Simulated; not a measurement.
# Sb3OsHf2, PBE: a self-consistent calculation at fixed positions

Program: an electronic-structure code (development build), plane waves with its own PAW datasets. The cell is a known structure type with other elements put in, then strained and with its atoms displaced. It was generated, and needn't be a real material.

## Input

Lengths are in Å, energies in eV and positions fractional. Keys for the starting density, mixing and convergence are left out.

```yaml
crystal:
  lattice:
    - [3.905083, -0.010584, 0.007008]
    - [-0.010584, 3.941069, -0.003156]
    - [0.01536, -0.006917, 8.771202]
  atoms:
    - { symbol: Sb, position: [0.498268, 0.467138, 0.024578] }
    - { symbol: Os, position: [0.960928, 0.024486, 0.982512] }
    - { symbol: Hf, position: [0.971123, 0.499467, 0.734558] }
    - { symbol: Hf, position: [0.501247, 0.007114, 0.294861] }
    - { symbol: Sb, position: [0.035585, 0.449017, 0.364406] }
    - { symbol: Sb, position: [0.473511, 0.990282, 0.584047] }
kpoints:
  mp_grid: { grid: [5, 5, 2], shift: [0.0, 0.0, 0.5] }
magnetization:
  spin_polarized: false
scf:
  occupations: { method: fermi_dirac }
  lower_state_search: "off"
hamiltonian:
  pseudopotentials: { kind: paw }
  xc: pbe
basis:
  ecutwfc: 420
```

## Result

- Free energy: -62279.6593 eV per cell, -10379.9432 eV per atom (its zero depends on the PAW datasets)
- Energy extrapolated to zero smearing: -62279.5851 eV per cell
- Valence electrons: 113
- k-points at the start of the run: 25
- Spin: not polarised

Electrons near each atom are the smooth valence density's integral over a sphere (radii in Å: Sb 1.40, Os 1.40, Hf 1.40). The spheres may overlap, only waves up to 11 Å⁻¹ are summed, and the values aren't ionic charges.

| Atom | Electrons |
|---|---|
| Sb 1 | 13.29 |
| Os 2 | 14.76 |
| Hf 3 | 23.80 |
| Hf 4 | 24.22 |
| Sb 5 | 13.37 |
| Sb 6 | 13.35 |

Long-wave Fourier components of the smooth valence density, as its integral over the cell times exp(-iG·r), in electrons:

| h k l | d, Å | Re | Im |
|---|---|---|---|
| 0 0 1 | 8.771 | -1.85 | -3.12 |
| 0 0 2 | 4.386 | -11.7 | 7.85 |
| 0 1 0 | 3.941 | 1.47 | -7.73 |
| 1 0 0 | 3.905 | -0.19 | 2.29 |
| 0 1 -1 | 3.597 | -1.59 | 20.6 |
| 0 1 1 | 3.593 | -8.90 | -24.5 |
| 1 0 1 | 3.572 | 1.56 | 32.5 |
| 1 0 -1 | 3.563 | 10.5 | -22.4 |
| 0 1 -2 | 2.934 | 4.72 | -2.90 |
| 0 1 2 | 2.929 | 11.5 | -0.52 |
| 0 0 3 | 2.924 | 41.2 | -2.16 |
| 1 0 2 | 2.922 | -6.61 | 6.55 |
| 1 0 -2 | 2.911 | -7.96 | -9.55 |
| 1 -1 0 | 2.781 | -32.2 | 1.58 |

This state isn't known to be the ground state.
